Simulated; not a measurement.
# P4Pb8, r2SCAN with spin-orbit coupling: a self-consistent calculation at fixed positions

Program: an electronic-structure code (development build), plane waves with its own PAW datasets. The cell is a known structure type with other elements put in, then strained and with its atoms displaced. It was generated, and needn't be a real material.

## Input

Lengths are in Å, energies in eV and positions fractional. Keys for the starting density, mixing and convergence are left out.

```yaml
crystal:
  lattice:
    - [12.096471, 0.273086, 0.210483]
    - [0.150687, 6.561748, 0.166404]
    - [0.061614, 0.088278, 3.483321]
  atoms:
    - { symbol: P, position: [0.103818, 0.400972, 0.228036] }
    - { symbol: P, position: [0.880633, 0.532828, 0.820859] }
    - { symbol: P, position: [0.648119, 0.106884, 0.6882] }
    - { symbol: P, position: [0.390222, 0.896295, 0.257859] }
    - { symbol: Pb, position: [0.071631, 0.841699, 0.297402] }
    - { symbol: Pb, position: [0.938504, 0.200559, 0.751629] }
    - { symbol: Pb, position: [0.572395, 0.666327, 0.672371] }
    - { symbol: Pb, position: [0.436911, 0.338758, 0.29976] }
    - { symbol: Pb, position: [0.705667, 0.361873, 0.263334] }
    - { symbol: Pb, position: [0.268267, 0.654967, 0.70774] }
    - { symbol: Pb, position: [0.208955, 0.110581, 0.866574] }
    - { symbol: Pb, position: [0.79329, 0.813289, 0.196344] }
kpoints:
  mp_grid: { grid: [2, 3, 5], shift: [0.0, 0.0, 0.0] }
magnetization:
  noncollinear: true
  spin_orbit: true
scf:
  occupations: { method: fermi_dirac }
hamiltonian:
  pseudopotentials: { kind: paw_fr }
  xc: r2scan
basis:
  ecutwfc: 500
```

## Result

- Free energy: -98127.7366 eV per cell, -8177.3114 eV per atom (its zero depends on the PAW datasets)
- Energy extrapolated to zero smearing: -98127.6471 eV per cell
- Valence electrons: 132
- k-points at the start of the run: 16
- Spin: spinor wavefunctions, with every site's spin moment under 0.01 μB

Electrons near each atom are the smooth valence density's integral over a sphere (radii in Å: P 1.39, Pb 1.40). The spheres may overlap, only waves up to 11 Å⁻¹ are summed, and the values aren't ionic charges.

| Atom | Electrons |
|---|---|
| P 1 | 4.31 |
| P 2 | 4.73 |
| P 3 | 4.55 |
| P 4 | 4.30 |
| Pb 5 | 12.15 |
| Pb 6 | 12.27 |
| Pb 7 | 12.10 |
| Pb 8 | 12.03 |
| Pb 9 | 12.37 |
| Pb 10 | 12.15 |
| Pb 11 | 12.19 |
| Pb 12 | 12.14 |

Long-wave Fourier components of the smooth valence density, as its integral over the cell times exp(-iG·r), in electrons:

| h k l | d, Å | Re | Im |
|---|---|---|---|
| 1 0 0 | 12.082 | 2.60 | 0.58 |
| 0 1 0 | 6.551 | -3.65 | 1.39 |
| 2 0 0 | 6.041 | -9.50 | -4.92 |
| 1 1 0 | 5.868 | 18.9 | -7.45 |
| 1 -1 0 | 5.655 | 14.2 | -6.07 |
| 2 1 0 | 4.542 | 4.87 | -7.98 |
| 2 -1 0 | 4.346 | -7.52 | 3.55 |
| 3 0 0 | 4.027 | -1.71 | 0.89 |
| 3 1 0 | 3.501 | -4.44 | -6.99 |
| 0 0 1 | 3.478 | -3.18 | -2.47 |
| 1 0 1 | 3.373 | 18.9 | 1.30 |
| 3 -1 0 | 3.365 | -2.27 | 3.70 |
| 1 0 -1 | 3.313 | -3.15 | -3.24 |
| 0 2 0 | 3.275 | -22.2 | 2.29 |

This state isn't known to be the ground state.
